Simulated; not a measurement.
# Rb2PbCl6, a composed functional: a self-consistent calculation at fixed positions

Program: an electronic-structure code (development build), plane waves with its own PAW datasets. The cell is strained, with displaced atoms. It was generated, and needn't be a real material.

## Input

Lengths are in Å, energies in eV and positions fractional. Keys for the starting density, mixing and convergence are left out.

```yaml
crystal:
  lattice:
    - [0.071365, 5.093636, 5.11018]
    - [5.111064, 0.104618, 5.076927]
    - [5.118917, 5.068236, 0.096765]
  atoms:
    - { symbol: Rb, position: [0.251669, 0.244265, 0.256355] }
    - { symbol: Rb, position: [0.749872, 0.747969, 0.752501] }
    - { symbol: Pb, position: [0.003986, 0.011783, 0.99376] }
    - { symbol: Cl, position: [0.751942, 0.238285, 0.241067] }
    - { symbol: Cl, position: [0.244221, 0.75412, 0.246274] }
    - { symbol: Cl, position: [0.227995, 0.759465, 0.766538] }
    - { symbol: Cl, position: [0.754968, 0.237742, 0.770839] }
    - { symbol: Cl, position: [0.234789, 0.236238, 0.766459] }
    - { symbol: Cl, position: [0.757539, 0.76348, 0.234651] }
kpoints:
  mp_grid: { grid: [3, 3, 3], shift: [0.0, 0.5, 0.0] }
magnetization:
  spin_polarized: false
scf:
  occupations: { method: methfessel_paxton, width: 0.0427 }
  lower_state_search: "off"
hamiltonian:
  pseudopotentials: { kind: paw }
  xc:
    exchange: { pbe: { weight: 1.0, kappa: 1.015, mu: 0.2153 } }
    correlation: { pbe: { weight: 1.0, beta: 0.0729 } }
basis:
  ecutwfc: 420
```

## Result

- Free energy: -24919.9807 eV per cell, -2768.8867 eV per atom (its zero depends on the PAW datasets)
- Energy extrapolated to zero smearing: -24919.9807 eV per cell
- Valence electrons: 74
- k-points at the start of the run: 14
- Spin: not polarised

Electrons near each atom are the smooth valence density's integral over a sphere (radii in Å: Rb 1.40, Pb 1.40, Cl 1.28). The spheres may overlap, only waves up to 11 Å⁻¹ are summed, and the values aren't ionic charges.

| Atom | Electrons |
|---|---|
| Rb 1 | 7.44 |
| Rb 2 | 7.44 |
| Pb 3 | 12.30 |
| Cl 4 | 6.27 |
| Cl 5 | 6.24 |
| Cl 6 | 6.26 |
| Cl 7 | 6.28 |
| Cl 8 | 6.32 |
| Cl 9 | 6.24 |

Long-wave Fourier components of the smooth valence density, as the integral over the cell of the density times exp(-iG·r), in electrons:

| h k l | d, Å | Re | Im |
|---|---|---|---|
| 1 1 1 | 5.937 | 13.7 | -0.57 |
| 1 0 0 | 5.827 | 13.4 | -0.15 |
| 0 0 1 | 5.787 | 14.2 | 0.30 |
| 0 1 0 | 5.775 | 13.8 | -0.72 |
| 0 1 1 | 5.079 | 8.88 | -0.49 |
| 1 1 0 | 5.044 | 8.84 | -0.50 |
| 1 0 1 | 5.027 | 8.80 | 1.81 |
| 2 1 1 | 3.607 | 10.1 | -0.13 |
| 1 2 1 | 3.601 | 10.1 | -1.67 |
| 1 1 2 | 3.601 | 10.2 | 0.10 |
| 1 0 -1 | 3.557 | 10.2 | -0.83 |
| 1 -1 0 | 3.545 | 10.0 | 0.04 |
| 0 1 -1 | 3.516 | 10.0 | -0.90 |
| 1 2 2 | 3.089 | 6.87 | -0.81 |

This state isn't known to be the ground state.
